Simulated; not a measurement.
# Cd4Tl4Sb3In, PBE: a self-consistent calculation at fixed positions

Program: an electronic-structure code (development build), plane waves with its own PAW datasets. The cell is a crystal's, with a point defect. It was generated, and needn't be a real material.

## Input

Lengths are in Å, energies in eV and positions fractional. Keys for the starting density, mixing and convergence are left out.

```yaml
crystal:
  lattice:
    - [8.156545, 0.036769, -0.068286]
    - [0.021966, 4.837559, -0.010785]
    - [-0.071101, -0.018796, 8.295371]
  atoms:
    - { symbol: Cd, position: [0.881257, 0.733687, 0.42057] }
    - { symbol: Cd, position: [0.690744, 0.266968, 0.918622] }
    - { symbol: Cd, position: [0.3768, 0.756825, 0.07382] }
    - { symbol: Cd, position: [0.167033, 0.240827, 0.602536] }
    - { symbol: Tl, position: [0.549889, 0.676322, 0.665926] }
    - { symbol: Tl, position: [0.008584, 0.252018, 0.168971] }
    - { symbol: Tl, position: [0.985345, 0.756073, 0.823673] }
    - { symbol: Tl, position: [0.487298, 0.257302, 0.329062] }
    - { symbol: Sb, position: [0.709165, 0.781421, 0.117071] }
    - { symbol: Sb, position: [0.799661, 0.209413, 0.567915] }
    - { symbol: In, position: [0.167036, 0.69944, 0.409565] }
    - { symbol: Sb, position: [0.312883, 0.288619, 0.86864] }
kpoints:
  mp_grid: { grid: [3, 4, 2], shift: [0.5, 0.0, 0.5] }
magnetization:
  spin_polarized: false
scf:
  occupations: { method: fermi_dirac }
  lower_state_search: "off"
hamiltonian:
  pseudopotentials: { kind: paw }
  xc: pbe
basis:
  ecutwfc: 420
```

## Result

- Free energy: -103843.5159 eV per cell, -8653.6263 eV per atom (its zero depends on the PAW datasets)
- Energy extrapolated to zero smearing: -103843.4509 eV per cell
- Valence electrons: 190
- k-points at the start of the run: 12
- Spin: not polarised

Electrons near each atom are the smooth valence density's integral over a sphere (radii in Å: Cd 1.40, Tl 1.40, Sb 1.40, In 1.40). The spheres may overlap, only waves up to 11 Å⁻¹ are summed, and the values aren't ionic charges.

| Atom | Electrons |
|---|---|
| Cd 1 | 19.03 |
| Cd 2 | 18.71 |
| Cd 3 | 18.73 |
| Cd 4 | 18.90 |
| Tl 5 | 11.25 |
| Tl 6 | 11.22 |
| Tl 7 | 11.23 |
| Tl 8 | 11.22 |
| Sb 9 | 13.14 |
| Sb 10 | 13.15 |
| In 11 | 11.62 |
| Sb 12 | 13.18 |

Long-wave Fourier components of the smooth valence density, as its integral over the cell times exp(-iG·r), in electrons:

| h k l | d, Å | Re | Im |
|---|---|---|---|
| 0 0 1 | 8.294 | -1.88 | 3.34 |
| 1 0 0 | 8.155 | 4.76 | 7.31 |
| 1 0 -1 | 5.865 | -32.3 | 2.45 |
| 1 0 1 | 5.767 | -25.9 | 1.69 |
| 0 1 0 | 4.837 | -7.16 | -2.69 |
| 0 1 -1 | 4.187 | -23.7 | 5.22 |
| 1 1 0 | 4.177 | -1.94 | 6.64 |
| 0 1 1 | 4.171 | 27.5 | -1.18 |
| 0 0 2 | 4.147 | 22.8 | -1.55 |
| 1 -1 0 | 4.144 | 9.35 | 2.70 |
| 2 0 0 | 4.078 | -15.1 | 4.78 |
| 1 1 -1 | 3.749 | 11.9 | -14.1 |
| 1 0 -2 | 3.722 | 7.98 | 0.98 |
| 1 -1 -1 | 3.714 | -15.5 | -0.81 |

This state isn't known to be the ground state.
